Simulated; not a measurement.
# SbCl6Rb2, r2SCAN: a self-consistent calculation at fixed positions

Program: an electronic-structure code (development build), plane waves with its own PAW datasets. The cell matches entry 1518096 of the Crystallography Open Database, at 1.010 times its volume per atom.

## Input

Lengths are in Å, energies in eV and positions fractional. Keys for the starting density, mixing and convergence are left out.

```yaml
crystal:
  lattice:
    - [0.0, 5.087255, 5.087255]
    - [5.087255, 0.0, 5.087255]
    - [5.087255, 5.087255, 0.0]
  atoms:
    - { symbol: Sb, position: [0.0, 0.0, 0.0] }
    - { symbol: Cl, position: [0.7603, 0.2397, 0.2397] }
    - { symbol: Cl, position: [0.2397, 0.7603, 0.2397] }
    - { symbol: Cl, position: [0.2397, 0.7603, 0.7603] }
    - { symbol: Cl, position: [0.7603, 0.2397, 0.7603] }
    - { symbol: Cl, position: [0.2397, 0.2397, 0.7603] }
    - { symbol: Cl, position: [0.7603, 0.7603, 0.2397] }
    - { symbol: Rb, position: [0.25, 0.25, 0.25] }
    - { symbol: Rb, position: [0.75, 0.75, 0.75] }
kpoints:
  mp_grid: { grid: [3, 3, 3], shift: [0.0, 0.0, 0.0] }
magnetization:
  spin_polarized: false
scf:
  occupations: { method: fermi_dirac, width: 0.1082 }
  lower_state_search: "off"
hamiltonian:
  pseudopotentials: { kind: paw }
  xc: r2scan
basis:
  ecutwfc: 500
```

## Result

- Free energy: -19570.2504 eV per cell, -2174.4723 eV per atom (its zero depends on the PAW datasets)
- Energy extrapolated to zero smearing: -19570.1984 eV per cell
- Valence electrons: 75
- k-points at the start of the run: 4
- Spin: not polarised

Electrons near each atom are the smooth valence density's integral over a sphere (radii in Å: Sb 1.40, Cl 1.28, Rb 1.40). The spheres may overlap, only waves up to 11 Å⁻¹ are summed, and the values aren't ionic charges.

| Atom | Electrons |
|---|---|
| Sb 1 | 13.15 |
| Cl 2 | 6.25 |
| Cl 3 | 6.25 |
| Cl 4 | 6.25 |
| Cl 5 | 6.25 |
| Cl 6 | 6.25 |
| Cl 7 | 6.25 |
| Rb 8 | 7.44 |
| Rb 9 | 7.44 |

Long-wave Fourier components of the smooth valence density, as the integral over the cell of the density times exp(-iG·r), in electrons:

| h k l | d, Å | Re | Im |
|---|---|---|---|
| 0 1 0 | 5.874 | 14.8 | 0.00 |
| 1 0 0 | 5.874 | 14.8 | 0.00 |
| 1 1 1 | 5.874 | 14.8 | 0.00 |
| 0 0 1 | 5.874 | 14.8 | 0.00 |
| 0 1 1 | 5.087 | 10.0 | 0.00 |
| 1 0 1 | 5.087 | 10.0 | 0.00 |
| 1 1 0 | 5.087 | 10.0 | 0.00 |
| 1 1 2 | 3.597 | 11.4 | 0.00 |
| 1 -1 0 | 3.597 | 11.4 | 0.00 |
| 0 1 -1 | 3.597 | 11.4 | 0.00 |
| 1 0 -1 | 3.597 | 11.4 | 0.00 |
| 1 2 1 | 3.597 | 11.4 | 0.00 |
| 2 1 1 | 3.597 | 11.4 | 0.00 |
| 0 2 1 | 3.068 | 8.41 | 0.00 |

This state isn't known to be the ground state.
